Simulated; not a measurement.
# Li6N2, Hartree-Fock: a self-consistent calculation at fixed positions

Program: an electronic-structure code (development build), plane waves with its own PAW datasets. The cell is strained, with displaced atoms. It was generated, and needn't be a real material.

## Input

Lengths are in Å, energies in eV and positions fractional. Keys for the starting density, mixing and convergence are left out.

```yaml
crystal:
  lattice:
    - [1.829846, 3.187996, -3.716555]
    - [-1.796346, 3.179836, 0.00918]
    - [1.783554, 3.183643, 3.691052]
  atoms:
    - { symbol: Li, position: [0.254613, 0.999275, 0.744157] }
    - { symbol: Li, position: [0.751159, 0.002157, 0.243236] }
    - { symbol: Li, position: [0.166832, 0.328079, 0.165759] }
    - { symbol: Li, position: [0.675577, 0.331748, 0.668871] }
    - { symbol: Li, position: [0.328325, 0.658463, 0.33562] }
    - { symbol: Li, position: [0.834778, 0.658961, 0.838645] }
    - { symbol: "N", position: [0.99672, 0.00606, 0.990811] }
    - { symbol: "N", position: [0.508405, 0.011966, 0.5053] }
kpoints:
  mp_grid: { grid: [2, 4, 2], shift: [0, 0, 0] }
magnetization:
  spin_polarized: false
scf:
  occupations: { method: fermi_dirac }
hamiltonian:
  pseudopotentials: { kind: paw }
  xc: hf
basis:
  ecutwfc: 420
```

## Result

The hybrid ran on the mesh above. Its free energy and density were then corrected to a 4×6×4 mesh, by adding the change that a PBE run showed between the two meshes.

- Free energy: -1975.5637 eV per cell, -246.9455 eV per atom (its zero depends on the PAW datasets)
- Valence electrons: 28
- k-points at the start of the run: 12
- Spin: not polarised

Electrons near each atom are the smooth valence density's integral over a sphere (radii in Å: Li 1.40, N 1.02). The spheres may overlap, only waves up to 11 Å⁻¹ are summed, and the values aren't ionic charges.

| Atom | Electrons |
|---|---|
| Li 1 | 3.74 |
| Li 2 | 3.70 |
| Li 3 | 3.26 |
| Li 4 | 3.42 |
| Li 5 | 3.29 |
| Li 6 | 3.42 |
| N 7 | 4.90 |
| N 8 | 4.89 |

Long-wave Fourier components of the smooth valence density, as the integral over the cell of the density times exp(-iG·r), in electrons:

| h k l | d, Å | Re | Im |
|---|---|---|---|
| 1 0 0 | 4.817 | 0.14 | 0.38 |
| 0 0 1 | 4.763 | 0.08 | 0.45 |
| 1 0 -1 | 3.704 | 13.0 | 0.03 |
| 0 1 1 | 3.282 | 0.01 | 0.48 |
| 1 1 0 | 3.268 | 0.03 | 0.38 |
| 1 1 1 | 3.183 | 8.01 | -0.47 |
| 1 0 1 | 3.140 | 7.70 | 0.14 |
| 0 1 0 | 3.131 | 7.67 | -0.61 |
| 2 1 0 | 2.415 | -0.90 | -0.40 |
| 0 1 2 | 2.413 | -1.24 | -0.46 |
| 2 0 0 | 2.409 | -1.43 | 0.02 |
| 1 -1 -1 | 2.403 | -1.12 | 0.45 |
| 0 0 2 | 2.382 | -1.16 | -0.04 |
| 1 1 -1 | 2.379 | -1.53 | -0.39 |

This state isn't known to be the ground state.
